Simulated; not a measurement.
# Ba2BiSbO6, r2SCAN: a self-consistent calculation at fixed positions

Program: an electronic-structure code (development build), plane waves with its own PAW datasets. The cell is strained, with displaced atoms. It was generated, and needn't be a real material.

## Input

Lengths are in Å, energies in eV and positions fractional. Keys for the starting density, mixing and convergence are left out.

```yaml
crystal:
  lattice:
    - [0.092154, 6.036099, 0.026711]
    - [2.926745, -2.952962, 4.223168]
    - [3.136399, 3.045869, -4.284097]
  atoms:
    - { symbol: Ba, position: [0.234336, 0.739441, 0.252476] }
    - { symbol: Ba, position: [0.737697, 0.247201, 0.752707] }
    - { symbol: Bi, position: [0.984437, 0.998753, 0.008285] }
    - { symbol: Sb, position: [0.499729, 0.493519, 0.50167] }
    - { symbol: O, position: [0.268045, 0.336687, 0.782912] }
    - { symbol: O, position: [0.718928, 0.676713, 0.222362] }
    - { symbol: O, position: [0.22764, 0.246403, 0.283508] }
    - { symbol: O, position: [0.291803, 0.754768, 0.7116] }
    - { symbol: O, position: [0.76869, 0.763544, 0.69921] }
    - { symbol: O, position: [0.721997, 0.243587, 0.273836] }
kpoints:
  mp_grid: { grid: [4, 4, 4], shift: [0.0, 0.5, 0.5] }
magnetization:
  spin_polarized: false
scf:
  occupations: { method: fermi_dirac, width: 0.012 }
  lower_state_search: "off"
hamiltonian:
  pseudopotentials: { kind: paw }
  xc: r2scan
basis:
  ecutwfc: 500
```

## Result

- Free energy: -34256.9261 eV per cell, -3425.6926 eV per atom (its zero depends on the PAW datasets)
- Energy extrapolated to zero smearing: -34256.9261 eV per cell
- Valence electrons: 86
- k-points at the start of the run: 32
- Spin: not polarised

Electrons near each atom are the smooth valence density's integral over a sphere (radii in Å: Ba 1.40, Bi 1.40, Sb 1.40, O 0.95). The spheres may overlap, only waves up to 11 Å⁻¹ are summed, and the values aren't ionic charges.

| Atom | Electrons |
|---|---|
| Ba 1 | 7.36 |
| Ba 2 | 7.35 |
| Bi 3 | 12.77 |
| Sb 4 | 13.83 |
| O 5 | 5.76 |
| O 6 | 5.73 |
| O 7 | 5.69 |
| O 8 | 5.73 |
| O 9 | 5.72 |
| O 10 | 5.77 |

Long-wave Fourier components of the smooth valence density, as the integral over the cell of the density times exp(-iG·r), in electrons:

| h k l | d, Å | Re | Im |
|---|---|---|---|
| 0 0 1 | 4.997 | -3.36 | -0.71 |
| 1 0 0 | 4.948 | -2.99 | 1.08 |
| 1 -1 1 | 4.905 | -3.92 | 0.61 |
| 0 1 0 | 4.885 | -5.04 | -0.12 |
| 1 0 1 | 4.343 | 20.4 | -0.86 |
| 0 1 -1 | 4.266 | 20.5 | -0.53 |
| 1 -1 0 | 4.211 | 20.2 | 1.78 |
| 1 -1 2 | 3.059 | 15.4 | -1.86 |
| 1 0 -1 | 3.032 | 14.4 | 1.86 |
| 0 1 1 | 3.030 | 12.6 | -0.98 |
| 1 1 0 | 3.027 | 16.1 | 1.95 |
| 2 -1 1 | 3.017 | 14.4 | 1.85 |
| 1 -2 1 | 2.963 | 15.5 | -0.21 |
| 1 0 2 | 2.624 | 4.94 | 0.49 |

This state isn't known to be the ground state.
